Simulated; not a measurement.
# Si2Re, PBE: a self-consistent calculation at fixed positions

Program: an electronic-structure code (development build), plane waves with its own PAW datasets. The cell matches entry 1534882 of the Crystallography Open Database, at 1.003 times its volume per atom.

## Input

Lengths are in Å, energies in eV and positions fractional. Keys for the starting density, mixing and convergence are left out.

```yaml
crystal:
  lattice:
    - [0.0, 3.14742, 0.0]
    - [3.131402, 0.0, 0.0]
    - [1.565701, 1.57371, -3.842675]
  atoms:
    - { symbol: Si, position: [0.339, 0.339, 0.322] }
    - { symbol: Si, position: [0.661, 0.661, 0.678] }
    - { symbol: Re, position: [0.0, 0.0, 0.0] }
kpoints:
  mp_grid: { grid: [6, 6, 5], shift: [0.5, 0.0, 0.5] }
magnetization:
  spin_polarized: false
scf:
  occupations: { method: fermi_dirac }
  lower_state_search: "off"
hamiltonian:
  pseudopotentials: { kind: paw }
  xc: pbe
basis:
  ecutwfc: 420
```

## Result

- Free energy: -12140.0892 eV per cell, -4046.6964 eV per atom (its zero depends on the PAW datasets)
- Energy extrapolated to zero smearing: -12140.0645 eV per cell
- Valence electrons: 23
- k-points at the start of the run: 90
- Spin: not polarised

Electrons near each atom are the smooth valence density's integral over a sphere (radii in Å: Si 1.40, Re 1.40). The spheres may overlap, only waves up to 11 Å⁻¹ are summed, and the values aren't ionic charges.

| Atom | Electrons |
|---|---|
| Si 1 | 4.06 |
| Si 2 | 4.06 |
| Re 3 | 14.15 |

Long-wave Fourier components of the smooth valence density, as its integral over the cell times exp(-iG·r), in electrons:

| h k l | d, Å | Re | Im |
|---|---|---|---|
| 0 0 1 | 3.843 | 8.66 | 0.00 |
| 1 0 0 | 2.913 | 6.97 | 0.00 |
| 1 0 1 | 2.913 | 6.97 | 0.00 |
| 0 1 0 | 2.900 | 6.95 | 0.00 |
| 0 1 1 | 2.900 | 6.94 | 0.00 |
| 1 1 1 | 2.220 | 5.95 | 0.00 |
| 1 -1 0 | 2.220 | 5.95 | 0.00 |
| 1 0 2 | 1.987 | 4.44 | 0.00 |
| 1 0 -1 | 1.987 | 4.44 | 0.00 |
| 0 1 2 | 1.983 | 4.41 | 0.00 |
| 0 1 -1 | 1.983 | 4.41 | 0.00 |
| 1 1 0 | 1.922 | 4.18 | 0.00 |
| 1 1 2 | 1.922 | 4.18 | 0.00 |
| 1 -1 1 | 1.922 | 4.18 | 0.00 |

This state isn't known to be the ground state.
